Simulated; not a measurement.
# Cu6Se4, a composed functional: a self-consistent calculation at fixed positions

Program: an electronic-structure code (development build), plane waves with its own PAW datasets. The cell is strained, with displaced atoms. It was generated, and needn't be a real material.

## Input

Lengths are in Å, energies in eV and positions fractional. Keys for the starting density, mixing and convergence are left out.

```yaml
crystal:
  lattice:
    - [6.553896, -0.082853, -0.091266]
    - [-0.082853, 6.41004, -0.045809]
    - [-0.060963, -0.030599, 4.314094]
  atoms:
    - { symbol: Cu, position: [0.996558, 0.005347, 0.98454] }
    - { symbol: Cu, position: [0.487619, 0.500254, 0.002599] }
    - { symbol: Se, position: [0.273324, 0.231623, 0.240807] }
    - { symbol: Se, position: [0.222422, 0.723857, 0.755764] }
    - { symbol: Se, position: [0.734064, 0.773046, 0.261938] }
    - { symbol: Se, position: [0.772562, 0.265901, 0.758323] }
    - { symbol: Cu, position: [0.146797, 0.361383, 0.765194] }
    - { symbol: Cu, position: [0.338375, 0.861587, 0.256028] }
    - { symbol: Cu, position: [0.881831, 0.65933, 0.729072] }
    - { symbol: Cu, position: [0.657786, 0.149687, 0.239501] }
kpoints:
  mp_grid: { grid: [2, 2, 3], shift: [0, 0, 0] }
magnetization:
  spin_polarized: false
scf:
  occupations: { method: fermi_dirac }
hamiltonian:
  pseudopotentials: { kind: paw }
  xc: { preset: r2scan0, exx: 0.362 }
basis:
  ecutwfc: 500
```

## Result

The hybrid ran on the mesh above. Its free energy and density were then corrected to a 3×3×4 mesh, by adding the change that an r2SCAN run showed between the two meshes.

- Free energy: -61679.3400 eV per cell, -6167.9340 eV per atom (its zero depends on the PAW datasets)
- Valence electrons: 178
- k-points at the start of the run: 8
- Spin: not polarised

Electrons near each atom are the smooth valence density's integral over a sphere (radii in Å: Cu 1.40, Se 1.40). The spheres may overlap, only waves up to 11 Å⁻¹ are summed, and the values aren't ionic charges.

| Atom | Electrons |
|---|---|
| Cu 1 | 18.58 |
| Cu 2 | 18.50 |
| Se 3 | 15.20 |
| Se 4 | 15.28 |
| Se 5 | 15.13 |
| Se 6 | 15.17 |
| Cu 7 | 18.74 |
| Cu 8 | 18.59 |
| Cu 9 | 18.78 |
| Cu 10 | 18.66 |

Long-wave Fourier components of the smooth valence density, as its integral over the cell times exp(-iG·r), in electrons:

| h k l | d, Å | Re | Im |
|---|---|---|---|
| 1 0 0 | 6.550 | 5.76 | -3.20 |
| 0 1 0 | 6.408 | 0.84 | -0.15 |
| 1 -1 0 | 4.641 | 5.79 | 0.73 |
| 1 1 0 | 4.522 | 10.4 | 8.19 |
| 0 0 1 | 4.312 | 33.8 | 1.10 |
| 1 0 -1 | 3.650 | -2.46 | -50.0 |
| 0 1 -1 | 3.603 | 1.81 | 35.8 |
| 1 0 1 | 3.556 | 0.87 | 42.5 |
| 0 1 1 | 3.554 | -1.69 | -48.5 |
| 2 0 0 | 3.275 | -29.5 | 3.58 |
| 0 2 0 | 3.204 | -29.6 | -0.16 |
| 1 -1 -1 | 3.174 | 30.1 | 12.6 |
| 1 1 -1 | 3.169 | 36.6 | -4.00 |
| 1 -1 1 | 3.144 | 26.1 | -2.25 |

This state isn't known to be the ground state.
